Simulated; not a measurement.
# GaF3, r2SCAN: a self-consistent calculation at fixed positions

Program: an electronic-structure code (development build), plane waves with its own PAW datasets. The system is an isolated atom, molecule or cluster in a periodic box.

## Input

Lengths are in Å, energies in eV and positions fractional. Keys for the starting density, mixing and convergence are left out.

```yaml
crystal:
  lattice:
    - [12.103233, 0.0, 0.0]
    - [0.0, 12.103233, 0.0]
    - [0.0, 0.0, 12.103233]
  atoms:
    - { symbol: Ga, position: [0.5, 0.5, 0.5] }
    - { symbol: F, position: [0.624959533, 0.5, 0.551335477] }
    - { symbol: F, position: [0.437520233, 0.60821813, 0.551335477] }
    - { symbol: F, position: [0.437520233, 0.39178187, 0.551335477] }
kpoints:
  mp_grid: { grid: [1, 1, 1], shift: [0.0, 0.0, 0.0] }
magnetization:
  spin_polarized: false
scf:
  occupations: { method: fermi_dirac }
  lower_state_search: "off"
hamiltonian:
  pseudopotentials: { kind: paw }
  xc: r2scan
basis:
  ecutwfc: 500
```

## Result

- Free energy: -6218.3196 eV per cell, -1554.5799 eV per atom (its zero depends on the PAW datasets)
- Energy extrapolated to zero smearing: -6218.3196 eV per cell
- Valence electrons: 34
- k-points at the start of the run: 1
- Spin: not polarised

Electrons near each atom are the smooth valence density's integral over a sphere (radii in Å: Ga 1.40, F 0.96). The spheres may overlap, only waves up to 11 Å⁻¹ are summed, and the values aren't ionic charges.

| Atom | Electrons |
|---|---|
| Ga 1 | 14.79 |
| F 2 | 6.81 |
| F 3 | 6.81 |
| F 4 | 6.81 |

Long-wave Fourier components of the smooth valence density, as its integral over the cell times exp(-iG·r), in electrons:

| h k l | d, Å | Re | Im |
|---|---|---|---|
| 0 0 1 | 12.103 | -32.2 | 6.93 |
| 0 1 0 | 12.103 | -30.1 | 0.00 |
| 1 0 0 | 12.103 | -30.1 | -0.42 |
| 0 1 1 | 8.558 | 28.6 | -5.80 |
| 0 1 -1 | 8.558 | 28.6 | 5.80 |
| 1 0 1 | 8.558 | 28.7 | -5.41 |
| 1 0 -1 | 8.558 | 28.5 | 6.19 |
| 1 1 0 | 8.558 | 26.6 | -0.80 |
| 1 -1 0 | 8.558 | 26.6 | -0.80 |
| 1 1 1 | 6.988 | -25.1 | 5.53 |
| 1 1 -1 | 6.988 | -25.6 | -4.05 |
| 1 -1 1 | 6.988 | -25.1 | 5.53 |
| 1 -1 -1 | 6.988 | -25.6 | -4.05 |
| 0 0 2 | 6.052 | 27.5 | -12.4 |

This state isn't known to be the ground state.
